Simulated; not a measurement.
# C2B4Li4, BLYP: a self-consistent calculation at fixed positions

Program: an electronic-structure code (development build), plane waves with its own PAW datasets. The cell is strained, with displaced atoms. It was generated, and needn't be a real material.

## Input

Lengths are in Å, energies in eV and positions fractional. Keys for the starting density, mixing and convergence are left out.

```yaml
crystal:
  lattice:
    - [4.074867, 0.032752, 0.039844]
    - [0.032752, 4.244112, 0.042456]
    - [0.068402, 0.072887, 7.199189]
  atoms:
    - { symbol: C, position: [0.992156, 0.500953, 0.210666] }
    - { symbol: C, position: [0.517544, 0.963196, 0.809765] }
    - { symbol: B, position: [0.267615, 0.484017, 0.020304] }
    - { symbol: B, position: [0.513203, 0.754107, 0.931492] }
    - { symbol: B, position: [0.71456, 0.489023, 0.024191] }
    - { symbol: B, position: [0.50662, 0.226287, 0.939216] }
    - { symbol: Li, position: [0.067918, 0.973376, 0.50174] }
    - { symbol: Li, position: [0.46688, 0.506764, 0.488843] }
    - { symbol: Li, position: [0.4956, 0.944538, 0.224608] }
    - { symbol: Li, position: [0.971149, 0.503808, 0.789685] }
kpoints:
  mp_grid: { grid: [5, 4, 3], shift: [0.0, 0.5, 0.5] }
magnetization:
  spin_polarized: false
scf:
  occupations: { method: fermi_dirac, width: 0.0102 }
  lower_state_search: "off"
hamiltonian:
  pseudopotentials: { kind: paw }
  xc: blyp
basis:
  ecutwfc: 420
```

## Result

- Free energy: -1942.1480 eV per cell, -194.2148 eV per atom (its zero depends on the PAW datasets)
- Energy extrapolated to zero smearing: -1942.1473 eV per cell
- Valence electrons: 32
- k-points at the start of the run: 30
- Spin: not polarised

Electrons near each atom are the smooth valence density's integral over a sphere (radii in Å: C 1.06, B 1.15, Li 1.40). The spheres may overlap, only waves up to 11 Å⁻¹ are summed, and the values aren't ionic charges.

| Atom | Electrons |
|---|---|
| C 1 | 3.50 |
| C 2 | 4.38 |
| B 3 | 3.47 |
| B 4 | 4.43 |
| B 5 | 3.64 |
| B 6 | 3.88 |
| Li 7 | 2.46 |
| Li 8 | 2.41 |
| Li 9 | 2.64 |
| Li 10 | 3.06 |

Long-wave Fourier components of the smooth valence density, as its integral over the cell times exp(-iG·r), in electrons:

| h k l | d, Å | Re | Im |
|---|---|---|---|
| 0 0 1 | 7.197 | 8.24 | 0.94 |
| 0 1 0 | 4.243 | -3.95 | 1.70 |
| 1 0 0 | 4.074 | -4.81 | -0.27 |
| 0 1 1 | 3.687 | -3.37 | 1.93 |
| 0 1 -1 | 3.624 | -3.12 | -2.75 |
| 0 0 2 | 3.599 | 1.61 | 3.15 |
| 1 0 1 | 3.575 | -4.57 | -1.06 |
| 1 0 -1 | 3.517 | -3.19 | 4.30 |
| 1 1 0 | 2.962 | -4.58 | -1.54 |
| 1 -1 0 | 2.916 | -4.43 | 0.34 |
| 0 1 2 | 2.772 | -2.37 | 0.44 |
| 1 1 1 | 2.766 | -5.26 | -0.55 |
| 1 0 2 | 2.723 | -2.62 | -4.26 |
| 0 1 -2 | 2.718 | -1.63 | -2.20 |

This state isn't known to be the ground state.
